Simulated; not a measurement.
# Cs2PdCl4, BLYP: a self-consistent calculation at fixed positions

Program: an electronic-structure code (development build), plane waves with its own PAW datasets. The cell is disordered. It was generated, and needn't be a real material.

## Input

Lengths are in Å, energies in eV and positions fractional. Keys for the starting density, mixing and convergence are left out.

```yaml
crystal:
  lattice:
    - [6.504132, 0.152718, -0.336058]
    - [0.177948, 6.783926, 0.595802]
    - [-0.594542, 0.50997, 6.032816]
  atoms:
    - { symbol: Cs, position: [0.13374, 0.014233, 0.766156] }
    - { symbol: Cs, position: [0.586848, 0.073262, 0.300133] }
    - { symbol: Pd, position: [0.061867, 0.334862, 0.199059] }
    - { symbol: Cl, position: [0.654203, 0.835411, 0.858419] }
    - { symbol: Cl, position: [0.432959, 0.629959, 0.603826] }
    - { symbol: Cl, position: [0.907516, 0.566699, 0.782702] }
    - { symbol: Cl, position: [0.654474, 0.297326, 0.76588] }
kpoints:
  mp_grid: { grid: [3, 3, 3], shift: [0.5, 0.5, 0.5] }
magnetization:
  spin_polarized: false
scf:
  occupations: { method: fermi_dirac, width: 0.1061 }
  lower_state_search: "off"
hamiltonian:
  pseudopotentials: { kind: paw }
  xc: blyp
basis:
  ecutwfc: 420
```

## Result

- Free energy: -22707.0401 eV per cell, -3243.8629 eV per atom (its zero depends on the PAW datasets)
- Energy extrapolated to zero smearing: -22706.9096 eV per cell
- Valence electrons: 64
- k-points at the start of the run: 14
- Spin: not polarised

Electrons near each atom are the smooth valence density's integral over a sphere (radii in Å: Cs 1.40, Pd 1.40, Cl 1.28). The spheres may overlap, only waves up to 11 Å⁻¹ are summed, and the values aren't ionic charges.

| Atom | Electrons |
|---|---|
| Cs 1 | 6.67 |
| Cs 2 | 6.68 |
| Pd 3 | 16.94 |
| Cl 4 | 6.13 |
| Cl 5 | 6.11 |
| Cl 6 | 6.12 |
| Cl 7 | 6.11 |

Long-wave Fourier components of the smooth valence density, as its integral over the cell times exp(-iG·r), in electrons:

| h k l | d, Å | Re | Im |
|---|---|---|---|
| 0 1 0 | 6.699 | -3.85 | -11.3 |
| 1 0 0 | 6.428 | 6.31 | 3.19 |
| 0 0 1 | 5.923 | 4.51 | 5.13 |
| 0 1 1 | 4.885 | -17.0 | -2.11 |
| 1 1 0 | 4.812 | -12.2 | -10.4 |
| 1 0 -1 | 4.742 | 16.7 | 11.5 |
| 1 -1 0 | 4.481 | -5.85 | 12.8 |
| 0 1 -1 | 4.094 | 16.0 | -5.31 |
| 1 0 1 | 4.051 | 0.51 | -6.58 |
| 1 -1 -1 | 4.043 | -17.8 | -4.77 |
| 1 1 1 | 3.752 | -9.53 | 11.1 |
| 1 1 -1 | 3.718 | -8.59 | -16.7 |
| 0 2 0 | 3.349 | -3.28 | 6.19 |
| 1 -1 1 | 3.237 | 15.7 | 6.80 |

This state isn't known to be the ground state.
